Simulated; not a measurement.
# F6CoSn, PBE +U: a self-consistent calculation at fixed positions

Program: an electronic-structure code (development build), plane waves with its own PAW datasets. The cell is strained, with displaced atoms. It was generated, and needn't be a real material. It carries a charge of -1 e.

## Input

Lengths are in Å, energies in eV and positions fractional. Keys for the starting density, mixing and convergence are left out.

```yaml
crystal:
  lattice:
    - [5.102512, 0.027676, 0.050151]
    - [-2.527288, 4.378079, -0.100079]
    - [0.028719, -3.00513, 4.41113]
  atoms:
    - { symbol: F, position: [0.451084, 0.227363, 0.235189] }
    - { symbol: F, position: [0.043174, 0.438797, 0.234235] }
    - { symbol: F, position: [0.77872, 0.753841, 0.269217] }
    - { symbol: F, position: [0.600739, 0.761355, 0.744012] }
    - { symbol: F, position: [0.969877, 0.529464, 0.747194] }
    - { symbol: F, position: [0.212104, 0.175394, 0.74149] }
    - { symbol: Co, position: [0.519319, 0.025524, 0.510893] }
    - { symbol: Sn, position: [0.000378, 0.971393, 0.998813] }
kpoints:
  mp_grid: { grid: [4, 5, 4], shift: [0.5, 0.0, 0.0] }
magnetization:
  spin_polarized: true
scf:
  occupations: { method: fermi_dirac }
hamiltonian:
  pseudopotentials: { kind: paw }
  xc: pbe
  hubbard:
    projectors: all-electron-ortho-atomic
    sites: [{ species: Co, l: d, u_eff: 5.35 }]
total_charge: -1
basis:
  ecutwfc: 420
```

## Result

- Free energy: -15990.7027 eV per cell, -1998.8378 eV per atom (its zero depends on the PAW datasets)
- Energy extrapolated to zero smearing: -15990.7014 eV per cell
- Valence electrons: 74
- k-points at the start of the run: 40
- Spin: collinear
- Total spin moment of the cell: about 2.0 μB

Electrons near each atom are the smooth valence density's integral over a sphere (radii in Å: F 0.96, Co 1.39, Sn 1.40). The spheres may overlap, only waves up to 11 Å⁻¹ are summed, and the values aren't ionic charges. The spin moments are the program's own, from other spheres that don't overlap.

| Atom | Electrons | Spin moment, μB |
|---|---|---|
| F 1 | 6.73 | 0.01 |
| F 2 | 6.76 | 0.01 |
| F 3 | 6.68 | 0.01 |
| F 4 | 6.78 | 0.01 |
| F 5 | 6.81 | 0.01 |
| F 6 | 6.73 | 0.01 |
| Co 7 | 16.19 | 1.79 |
| Sn 8 | 13.11 | 0.00 |

Eigenvalues of the Hubbard occupation matrices (spin up; spin down):

- Co 7 3d: 0.99 0.99 0.99 0.99 0.99; 0.02 0.03 0.98 0.99 0.99

Long-wave Fourier components of the smooth valence density, as the integral over the cell of the density times exp(-iG·r), in electrons:

| h k l | d, Å | Re | Im |
|---|---|---|---|
| 0 0 1 | 4.359 | -4.50 | 1.15 |
| 0 1 -1 | 4.206 | -1.03 | -0.36 |
| 1 0 0 | 4.198 | -0.58 | 3.08 |
| 1 -1 0 | 4.118 | 1.30 | -4.08 |
| 1 -1 1 | 3.705 | 16.8 | -0.83 |
| 1 0 -1 | 3.669 | 19.2 | -3.03 |
| 0 1 0 | 3.587 | 15.2 | -1.03 |
| 0 1 -2 | 2.667 | 27.9 | 0.57 |
| 1 0 1 | 2.631 | 21.7 | -1.81 |
| 1 -1 -1 | 2.579 | 21.3 | -1.30 |
| 1 1 -1 | 2.551 | 6.67 | -0.71 |
| 2 -1 0 | 2.551 | 6.12 | 1.39 |
| 1 -2 1 | 2.526 | 5.27 | 4.09 |
| 1 -1 2 | 2.282 | -8.82 | 2.35 |

This state isn't known to be the ground state.
